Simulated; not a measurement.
# Se6Al4, PBE: a self-consistent calculation at fixed positions

Program: an electronic-structure code (development build), plane waves with its own PAW datasets. The cell is a crystal's, with a point defect. It was generated, and needn't be a real material.

## Input

Lengths are in Å, energies in eV and positions fractional. Keys for the starting density, mixing and convergence are left out.

```yaml
crystal:
  lattice:
    - [0.25333, 6.506923, -0.183066]
    - [6.150157, -3.033633, 0.019198]
    - [4.141468, 0.31282, -6.520467]
  atoms:
    - { symbol: Se, position: [0.765027, 0.335965, 0.979539] }
    - { symbol: Se, position: [0.629715, 0.376506, 0.47745] }
    - { symbol: Se, position: [0.066438, 0.984379, 0.038037] }
    - { symbol: Se, position: [0.935288, 0.005936, 0.502851] }
    - { symbol: Se, position: [0.420044, 0.654757, 0.943403] }
    - { symbol: Al, position: [0.234316, 0.695059, 0.464237] }
    - { symbol: Al, position: [0.472769, 0.096688, 0.88096] }
    - { symbol: Se, position: [0.617238, 0.087457, 0.351782] }
    - { symbol: Al, position: [0.109661, 0.405652, 0.829729] }
    - { symbol: Al, position: [0.265795, 0.36556, 0.378323] }
kpoints:
  mp_grid: { grid: [3, 4, 3], shift: [0.0, 0.5, 0.5] }
magnetization:
  spin_polarized: false
scf:
  occupations: { method: fermi_dirac }
  lower_state_search: "off"
hamiltonian:
  pseudopotentials: { kind: paw }
  xc: pbe
basis:
  ecutwfc: 420
```

## Result

- Free energy: -34965.4424 eV per cell, -3496.5442 eV per atom (its zero depends on the PAW datasets)
- Energy extrapolated to zero smearing: -34965.3748 eV per cell
- Valence electrons: 108
- k-points at the start of the run: 18
- Spin: not polarised

Electrons near each atom are the smooth valence density's integral over a sphere (radii in Å: Se 1.40, Al 1.40). The spheres may overlap, only waves up to 11 Å⁻¹ are summed, and the values aren't ionic charges.

| Atom | Electrons |
|---|---|
| Se 1 | 15.23 |
| Se 2 | 14.95 |
| Se 3 | 15.00 |
| Se 4 | 15.04 |
| Se 5 | 14.91 |
| Al 6 | 1.94 |
| Al 7 | 1.98 |
| Se 8 | 15.01 |
| Al 9 | 2.40 |
| Al 10 | 2.14 |

Long-wave Fourier components of the smooth valence density, as its integral over the cell times exp(-iG·r), in electrons:

| h k l | d, Å | Re | Im |
|---|---|---|---|
| 0 0 1 | 6.465 | 3.70 | -8.53 |
| 0 1 1 | 5.964 | -19.0 | -1.25 |
| 1 0 0 | 5.605 | -5.39 | 21.6 |
| 1 -1 0 | 5.441 | -2.18 | -2.38 |
| 0 1 0 | 5.257 | 12.9 | -17.9 |
| 1 0 1 | 5.183 | 11.9 | -14.1 |
| 1 -1 -1 | 4.754 | 1.52 | 0.00 |
| 0 1 2 | 3.838 | 6.98 | -12.8 |
| 1 -1 1 | 3.749 | -8.32 | 10.3 |
| 1 0 -1 | 3.669 | -2.66 | -18.0 |
| 1 1 1 | 3.636 | 19.6 | -24.9 |
| 1 -2 -1 | 3.399 | 14.2 | -42.5 |
| 1 0 2 | 3.325 | -1.79 | -9.50 |
| 0 1 -1 | 3.295 | -1.91 | 23.6 |

This state isn't known to be the ground state.
